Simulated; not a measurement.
# SbSc, PBE with spin-orbit coupling: a self-consistent calculation at fixed positions

Program: an electronic-structure code (development build), plane waves with its own PAW datasets. The cell is a known structure type with other elements put in, then strained and with its atoms displaced. It was generated, and needn't be a real material.

## Input

Lengths are in Å, energies in eV and positions fractional. Keys for the starting density, mixing and convergence are left out.

```yaml
crystal:
  lattice:
    - [1.975681, 3.572333, 0.027545]
    - [-2.077903, 3.631351, 0.018508]
    - [0.042183, -2.377368, 3.65291]
  atoms:
    - { symbol: Sb, position: [0.986082, 0.950393, 0.956504] }
    - { symbol: Sc, position: [0.473103, 0.443994, 0.415572] }
kpoints:
  mp_grid: { grid: [5, 5, 5], shift: [0.5, 0.5, 0.0] }
magnetization:
  noncollinear: true
  spin_orbit: true
scf:
  occupations: { method: fermi_dirac }
hamiltonian:
  pseudopotentials: { kind: paw_fr }
  xc: pbe
basis:
  ecutwfc: 420
```

## Result

- Free energy: -8624.5423 eV per cell, -4312.2711 eV per atom (its zero depends on the PAW datasets)
- Energy extrapolated to zero smearing: -8624.5368 eV per cell
- Valence electrons: 26
- k-points at the start of the run: 63
- Spin: spinor wavefunctions, with every site's spin moment under 0.01 μB

Electrons near each atom are the smooth valence density's integral over a sphere (radii in Å: Sb 1.40, Sc 1.40). The spheres may overlap, only waves up to 11 Å⁻¹ are summed, and the values aren't ionic charges.

| Atom | Electrons |
|---|---|
| Sb 1 | 13.27 |
| Sc 2 | 9.41 |

Long-wave Fourier components of the smooth valence density, as the integral over the cell of the density times exp(-iG·r), in electrons:

| h k l | d, Å | Re | Im |
|---|---|---|---|
| 0 0 1 | 3.668 | 3.73 | -0.91 |
| 1 1 -1 | 3.409 | 2.86 | 1.32 |
| 0 1 0 | 3.403 | 2.89 | 0.63 |
| 1 0 0 | 3.336 | 2.95 | -0.31 |
| 1 1 0 | 3.031 | 13.7 | 6.64 |
| 0 1 -1 | 2.995 | 15.0 | -0.78 |
| 1 0 -1 | 2.933 | 14.3 | -3.78 |
| 0 1 1 | 2.183 | 8.27 | 7.09 |
| 1 1 -2 | 2.172 | 10.2 | -3.27 |
| 1 0 1 | 2.171 | 9.49 | 5.20 |
| 1 2 -1 | 2.092 | 9.68 | 4.07 |
| 2 1 -1 | 2.040 | 9.99 | 1.93 |
| 1 -1 0 | 2.026 | 9.86 | -2.07 |
| 1 1 1 | 1.889 | 2.33 | 0.03 |

This state isn't known to be the ground state.
